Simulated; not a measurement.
# KNbSe2O8, a composed functional: a self-consistent calculation at fixed positions

Program: an electronic-structure code (development build), plane waves with its own PAW datasets. The cell is a slab in vacuum. It was generated, and needn't be a real material.

## Input

Lengths are in Å, energies in eV and positions fractional. Keys for the starting density, mixing and convergence are left out.

```yaml
crystal:
  lattice:
    - [8.244277, 0.0, 0.0]
    - [-0.126285, 8.264365, 0.0]
    - [0.0, 0.0, 15.284469]
  atoms:
    - { symbol: K, position: [0.664276, 0.995941, 0.107761] }
    - { symbol: Nb, position: [0.666272, 0.491389, 0.107613], spin: 1.0 }
    - { symbol: Se, position: [0.325779, 0.218731, 0.107752] }
    - { symbol: Se, position: [0.992564, 0.769365, 0.107454] }
    - { symbol: O, position: [0.326529, 0.00941, 0.10716] }
    - { symbol: O, position: [0.989672, 0.978491, 0.113269] }
    - { symbol: O, position: [0.170067, 0.318626, 0.053271] }
    - { symbol: O, position: [0.824605, 0.318614, 0.050889] }
    - { symbol: O, position: [0.491599, 0.316267, 0.057927] }
    - { symbol: O, position: [0.148013, 0.680125, 0.055474] }
    - { symbol: O, position: [0.493688, 0.679159, 0.050214] }
    - { symbol: O, position: [0.826841, 0.682794, 0.059006] }
kpoints:
  mp_grid: { grid: [3, 2, 1], shift: [0.0, 0.0, 0.0] }
magnetization:
  spin_polarized: true
scf:
  occupations: { method: gaussian, width: 0.0303 }
hamiltonian:
  pseudopotentials: { kind: paw }
  xc:
    exchange: { pbe: { weight: 1.0, kappa: 1.206, mu: 0.2131 } }
    correlation: { lda: 1.0 }
basis:
  ecutwfc: 420
```

## Result

- Free energy: -21768.2253 eV per cell, -1814.0188 eV per atom (its zero depends on the PAW datasets)
- Energy extrapolated to zero smearing: -21768.2251 eV per cell
- Valence electrons: 102
- k-points at the start of the run: 4
- Spin: collinear
- Total spin moment of the cell: about -2.0 μB

Electrons near each atom are the smooth valence density's integral over a sphere (radii in Å: K 1.40, Nb 1.40, Se 1.40, O 0.95). The spheres may overlap, only waves up to 11 Å⁻¹ are summed, and the values aren't ionic charges. The spin moments are the program's own, from other spheres that don't overlap.

| Atom | Electrons | Spin moment, μB |
|---|---|---|
| K 1 | 7.82 | 0.00 |
| Nb 2 | 10.94 | 0.46 |
| Se 3 | 16.32 | -0.03 |
| Se 4 | 16.67 | -0.03 |
| O 5 | 5.58 | -0.21 |
| O 6 | 5.60 | -0.21 |
| O 7 | 5.51 | -0.31 |
| O 8 | 5.36 | -0.34 |
| O 9 | 5.70 | -0.10 |
| O 10 | 5.59 | -0.25 |
| O 11 | 5.29 | -0.80 |
| O 12 | 5.75 | -0.11 |

Long-wave Fourier components of the smooth valence density, as its integral over the cell times exp(-iG·r), in electrons:

| h k l | d, Å | Re | Im |
|---|---|---|---|
| 0 0 1 | 15.284 | 84.0 | -52.1 |
| 0 1 0 | 8.264 | -1.71 | 0.10 |
| 1 0 0 | 8.243 | 1.49 | -0.77 |
| 0 0 2 | 7.642 | 40.0 | -80.7 |
| 0 1 1 | 7.270 | -3.67 | -3.49 |
| 0 1 -1 | 7.270 | -4.02 | 3.55 |
| 1 0 1 | 7.255 | 0.43 | -1.85 |
| 1 0 -1 | 7.255 | 1.59 | 0.58 |
| 1 -1 0 | 5.881 | 17.9 | -31.2 |
| 1 1 0 | 5.792 | -8.22 | 12.1 |
| 0 1 2 | 5.611 | -8.48 | -3.80 |
| 0 1 -2 | 5.611 | -9.03 | 3.51 |
| 1 0 2 | 5.604 | -1.28 | -1.91 |
| 1 0 -2 | 5.604 | 0.91 | 1.63 |

This state isn't known to be the ground state.
